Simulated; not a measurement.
# OTm, LDA: a self-consistent calculation at fixed positions

Program: an electronic-structure code (development build), plane waves with its own PAW datasets. The cell is a known structure type with other elements put in, then strained and with its atoms displaced. It was generated, and needn't be a real material.

## Input

Lengths are in Å, energies in eV and positions fractional. Keys for the starting density, mixing and convergence are left out.

```yaml
crystal:
  lattice:
    - [3.304227, 0.000583, -0.002809]
    - [0.000583, 3.264439, 0.013711]
    - [-0.002809, 0.013711, 3.26173]
  atoms:
    - { symbol: O, position: [0.001427, 0.987807, 0.970864] }
    - { symbol: Tm, position: [0.484867, 0.52042, 0.541388] }
kpoints:
  mp_grid: { grid: [5, 6, 6], shift: [0.5, 0.5, 0.0] }
magnetization:
  spin_polarized: false
scf:
  occupations: { method: fermi_dirac, width: 0.0267 }
  lower_state_search: "off"
hamiltonian:
  pseudopotentials: { kind: paw }
  xc: lda
basis:
  ecutwfc: 420
```

## Result

- Free energy: -13238.6709 eV per cell, -6619.3354 eV per atom (its zero depends on the PAW datasets)
- Energy extrapolated to zero smearing: -13238.6359 eV per cell
- Valence electrons: 29
- k-points at the start of the run: 90
- Spin: not polarised

Electrons near each atom are the smooth valence density's integral over a sphere (radii in Å: O 0.95, Tm 1.40). The spheres may overlap, only waves up to 11 Å⁻¹ are summed, and the values aren't ionic charges.

| Atom | Electrons |
|---|---|
| O 1 | 5.46 |
| Tm 2 | 20.80 |

Long-wave Fourier components of the smooth valence density, as its integral over the cell times exp(-iG·r), in electrons:

| h k l | d, Å | Re | Im |
|---|---|---|---|
| 1 0 0 | 3.304 | -11.8 | -1.63 |
| 0 1 0 | 3.264 | -11.7 | 2.49 |
| 0 0 1 | 3.262 | -11.3 | 5.14 |
| 1 0 -1 | 2.323 | 16.1 | 3.96 |
| 1 1 0 | 2.323 | 16.9 | -0.20 |
| 1 -1 0 | 2.322 | 16.6 | 2.65 |
| 1 0 1 | 2.319 | 16.7 | -1.57 |
| 0 1 1 | 2.317 | 15.8 | -4.13 |
| 0 1 -1 | 2.298 | 16.7 | 1.37 |
| 1 -1 -1 | 1.898 | -7.33 | -5.88 |
| 1 1 1 | 1.896 | -8.10 | 3.87 |
| 1 1 -1 | 1.888 | -8.19 | -2.79 |
| 1 -1 1 | 1.885 | -8.44 | 0.66 |
| 2 0 0 | 1.652 | 11.3 | 1.73 |

This state isn't known to be the ground state.
